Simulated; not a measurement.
# Ba2Ga4S6, a composed functional: a self-consistent calculation at fixed positions

Program: an electronic-structure code (development build), plane waves with its own PAW datasets. The cell is a known structure type with other elements put in, at an estimated volume. It was generated, and needn't be a real material.

## Input

Lengths are in Å, energies in eV and positions fractional. Keys for the starting density, mixing and convergence are left out.

```yaml
crystal:
  lattice:
    - [4.596964, 5.871616, 0.0]
    - [4.596964, -5.871616, 0.0]
    - [0.0, 0.0, -5.533]
  atoms:
    - { symbol: Ba, position: [0.6859, 0.3141, 0.75] }
    - { symbol: Ba, position: [0.3141, 0.6859, 0.25] }
    - { symbol: Ga, position: [0.8464, 0.8464, 0.0] }
    - { symbol: Ga, position: [0.1536, 0.1536, 0.5] }
    - { symbol: Ga, position: [0.1536, 0.1536, 0.0] }
    - { symbol: Ga, position: [0.8464, 0.8464, 0.5] }
    - { symbol: S, position: [0.5842, 0.8306, 0.75] }
    - { symbol: S, position: [0.4158, 0.1694, 0.25] }
    - { symbol: S, position: [0.8306, 0.5842, 0.25] }
    - { symbol: S, position: [0.1694, 0.4158, 0.75] }
    - { symbol: S, position: [0.1147, 0.8853, 0.75] }
    - { symbol: S, position: [0.8853, 0.1147, 0.25] }
kpoints:
  mp_grid: { grid: [3, 3, 3], shift: [0.0, 0.0, 0.5] }
magnetization:
  spin_polarized: false
scf:
  occupations: { method: fermi_dirac, width: 0.0504 }
  lower_state_search: "off"
hamiltonian:
  pseudopotentials: { kind: paw }
  xc: { exchange: { rpw86: 0.16, slater: 0.84 }, correlation: pbe }
basis:
  ecutwfc: 420
```

## Result

- Free energy: -31489.3764 eV per cell, -2624.1147 eV per atom (its zero depends on the PAW datasets)
- Energy extrapolated to zero smearing: -31489.3157 eV per cell
- Valence electrons: 108
- k-points at the start of the run: 8
- Spin: not polarised

Electrons near each atom are the smooth valence density's integral over a sphere (radii in Å: Ba 1.40, Ga 1.40, S 1.32). The spheres may overlap, only waves up to 11 Å⁻¹ are summed, and the values aren't ionic charges.

| Atom | Electrons |
|---|---|
| Ba 1 | 7.26 |
| Ba 2 | 7.26 |
| Ga 3 | 12.30 |
| Ga 4 | 12.30 |
| Ga 5 | 12.30 |
| Ga 6 | 12.30 |
| S 7 | 5.23 |
| S 8 | 5.23 |
| S 9 | 5.23 |
| S 10 | 5.23 |
| S 11 | 5.34 |
| S 12 | 5.34 |

Long-wave Fourier components of the smooth valence density, as its integral over the cell times exp(-iG·r), in electrons:

| h k l | d, Å | Re | Im |
|---|---|---|---|
| 0 1 0 | 7.239 | 24.9 | 0.00 |
| 1 0 0 | 7.239 | 24.9 | 0.00 |
| 1 -1 0 | 5.872 | 37.9 | 0.00 |
| 1 1 0 | 4.597 | -9.79 | 0.00 |
| 0 1 1 | 4.396 | 1.96 | 0.00 |
| 0 1 -1 | 4.396 | -1.96 | 0.00 |
| 1 0 1 | 4.396 | -1.96 | 0.00 |
| 1 0 -1 | 4.396 | 1.96 | 0.00 |
| 1 -1 1 | 4.027 | -0.53 | 0.00 |
| 1 -1 -1 | 4.027 | 0.53 | 0.00 |
| 0 2 0 | 3.620 | -19.5 | 0.00 |
| 2 0 0 | 3.620 | -19.5 | 0.00 |
| 1 -2 0 | 3.602 | 29.7 | 0.00 |
| 2 -1 0 | 3.602 | 29.7 | 0.00 |

This state isn't known to be the ground state.
